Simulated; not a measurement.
# Ti2Na2S4, r2SCAN +U: a self-consistent calculation at fixed positions

Program: an electronic-structure code (development build), plane waves with its own PAW datasets. The cell matches entry 1538532 of the Crystallography Open Database, at 0.983 times its volume per atom.

## Input

Lengths are in Å, energies in eV and positions fractional. Keys for the starting density, mixing and convergence are left out.

```yaml
crystal:
  lattice:
    - [1.72473795, -0.99578384, 13.64278159]
    - [-1.72473795, 0.9957739, 6.8213908]
    - [1.72473795, 2.98733165, 0.0]
  atoms:
    - { symbol: Ti, position: [0.0, 0.0, 0.0], spin: 1.0 }
    - { symbol: Ti, position: [0.5, 0.0, 0.5], spin: 1.0 }
    - { symbol: Na, position: [0.0, 0.5, 0.5] }
    - { symbol: Na, position: [0.5, 0.5, 0.0] }
    - { symbol: S, position: [0.274, 0.274, 0.0] }
    - { symbol: S, position: [0.774, 0.274, 0.5] }
    - { symbol: S, position: [0.226, 0.726, 0.5] }
    - { symbol: S, position: [0.726, 0.726, 0.0] }
kpoints:
  mp_grid: { grid: [3, 6, 5], shift: [0.0, 0.0, 0.0] }
magnetization:
  spin_polarized: true
scf:
  occupations: { method: fermi_dirac, width: 0.0112 }
  lower_state_search: full
hamiltonian:
  pseudopotentials: { kind: paw }
  xc: r2scan
  hubbard:
    projectors: all-electron-ortho-atomic
    sites: [{ species: Ti, l: d, u: 5.98, j: 0.61 }]
basis:
  ecutwfc: 500
```

## Result

- Free energy: -11612.4521 eV per cell, -1451.5565 eV per atom (its zero depends on the PAW datasets)
- Energy extrapolated to zero smearing: -11612.4521 eV per cell
- Valence electrons: 66
- k-points at the start of the run: 46 (the crystal's symmetry wasn't imposed)
- Spin: collinear
- Total spin moment of the cell: about 0.0 μB

Electrons near each atom are the smooth valence density's integral over a sphere (radii in Å: Ti 1.40, Na 1.40, S 1.32). The spheres may overlap, only waves up to 11 Å⁻¹ are summed, and the values aren't ionic charges. The spin moments are the program's own, from other spheres that don't overlap.

| Atom | Electrons | Spin moment, μB |
|---|---|---|
| Ti 1 | 11.41 | -0.78 |
| Ti 2 | 11.41 | 0.78 |
| Na 3 | 8.24 | 0.00 |
| Na 4 | 8.24 | 0.00 |
| S 5 | 5.71 | 0.01 |
| S 6 | 5.71 | -0.01 |
| S 7 | 5.71 | -0.01 |
| S 8 | 5.71 | 0.01 |

Long-wave Fourier components of the smooth valence density, as its integral over the cell times exp(-iG·r), in electrons:

| h k l | d, Å | Re | Im |
|---|---|---|---|
| 2 1 0 | 6.821 | 13.8 | 0.00 |
| 4 2 0 | 3.411 | 21.4 | 0.00 |
| 1 0 1 | 2.956 | -0.43 | 0.00 |
| 0 1 0 | 2.956 | -0.38 | 0.00 |
| 1 0 -1 | 2.956 | -0.43 | 0.00 |
| 1 1 -1 | 2.868 | 17.5 | 0.00 |
| 2 0 0 | 2.868 | 17.5 | 0.00 |
| 1 1 1 | 2.868 | 17.5 | 0.00 |
| 2 2 0 | 2.580 | 32.0 | 0.00 |
| 3 1 1 | 2.580 | 31.8 | 0.00 |
| 3 1 -1 | 2.580 | 31.8 | 0.00 |
| 3 2 -1 | 2.413 | -4.76 | 0.00 |
| 4 1 0 | 2.413 | -4.73 | 0.00 |
| 3 2 1 | 2.413 | -4.76 | 0.00 |

This state isn't known to be the ground state.
